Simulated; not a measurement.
# Cd2W2O8, a composed functional: a self-consistent calculation at fixed positions

Program: an electronic-structure code (development build), plane waves with its own PAW datasets. The cell is strained, with displaced atoms. It was generated, and needn't be a real material.

## Input

Lengths are in Å, energies in eV and positions fractional. Keys for the starting density, mixing and convergence are left out.

```yaml
crystal:
  lattice:
    - [-0.027254, 5.158408, 0.001021]
    - [5.137278, -0.027254, 0.035098]
    - [2.517019, 2.564472, -5.505157]
  atoms:
    - { symbol: Cd, position: [0.37618, 0.10872, 0.739634] }
    - { symbol: Cd, position: [0.624725, 0.866874, 0.254653] }
    - { symbol: W, position: [0.875107, 0.630003, 0.752209] }
    - { symbol: W, position: [0.126806, 0.374988, 0.240357] }
    - { symbol: O, position: [0.932796, 0.259869, 0.922255] }
    - { symbol: O, position: [0.755074, 0.112681, 0.423479] }
    - { symbol: O, position: [0.624596, 0.817164, 0.92685] }
    - { symbol: O, position: [0.327734, 0.464251, 0.417519] }
    - { symbol: O, position: [0.055066, 0.748801, 0.073298] }
    - { symbol: O, position: [0.236501, 0.873312, 0.580282] }
    - { symbol: O, position: [0.360522, 0.190508, 0.084493] }
    - { symbol: O, position: [0.689006, 0.558302, 0.573292] }
kpoints:
  mp_grid: { grid: [4, 4, 3], shift: [0.5, 0.5, 0.0] }
magnetization:
  spin_polarized: false
scf:
  occupations: { method: fermi_dirac }
  lower_state_search: "off"
hamiltonian:
  pseudopotentials: { kind: paw }
  xc: { exchange: { rpbe: 0.26, b88: 0.74 }, correlation: vwn5 }
basis:
  ecutwfc: 420
```

## Result

- Free energy: -42269.4037 eV per cell, -3522.4503 eV per atom (its zero depends on the PAW datasets)
- Energy extrapolated to zero smearing: -42269.4037 eV per cell
- Valence electrons: 116
- k-points at the start of the run: 24
- Spin: not polarised

Electrons near each atom are the smooth valence density's integral over a sphere (radii in Å: Cd 1.40, W 1.40, O 0.95). The spheres may overlap, only waves up to 11 Å⁻¹ are summed, and the values aren't ionic charges.

| Atom | Electrons |
|---|---|
| Cd 1 | 18.77 |
| Cd 2 | 18.82 |
| W 3 | 12.95 |
| W 4 | 12.88 |
| O 5 | 5.70 |
| O 6 | 5.70 |
| O 7 | 5.73 |
| O 8 | 5.68 |
| O 9 | 5.70 |
| O 10 | 5.76 |
| O 11 | 5.78 |
| O 12 | 5.71 |

Long-wave Fourier components of the smooth valence density, as its integral over the cell times exp(-iG·r), in electrons:

| h k l | d, Å | Re | Im |
|---|---|---|---|
| 0 0 1 | 5.523 | -0.80 | -0.39 |
| 0 1 0 | 4.682 | 11.3 | 3.07 |
| 1 0 0 | 4.675 | -10.5 | 0.31 |
| 1 0 1 | 4.673 | 11.4 | 0.48 |
| 0 1 1 | 4.633 | 7.36 | 1.30 |
| 1 -1 0 | 3.659 | -0.15 | 0.36 |
| 1 1 1 | 3.621 | 2.18 | -0.10 |
| 1 -1 1 | 3.064 | 40.4 | -2.13 |
| 1 1 0 | 3.042 | -39.1 | -1.52 |
| 1 -1 -1 | 3.037 | -40.4 | 3.75 |
| 1 1 2 | 3.014 | 39.2 | 4.11 |
| 0 1 -1 | 3.012 | -0.99 | -2.29 |
| 1 0 -1 | 2.998 | 1.74 | -0.66 |
| 1 0 2 | 2.996 | -2.82 | 0.48 |

This state isn't known to be the ground state.
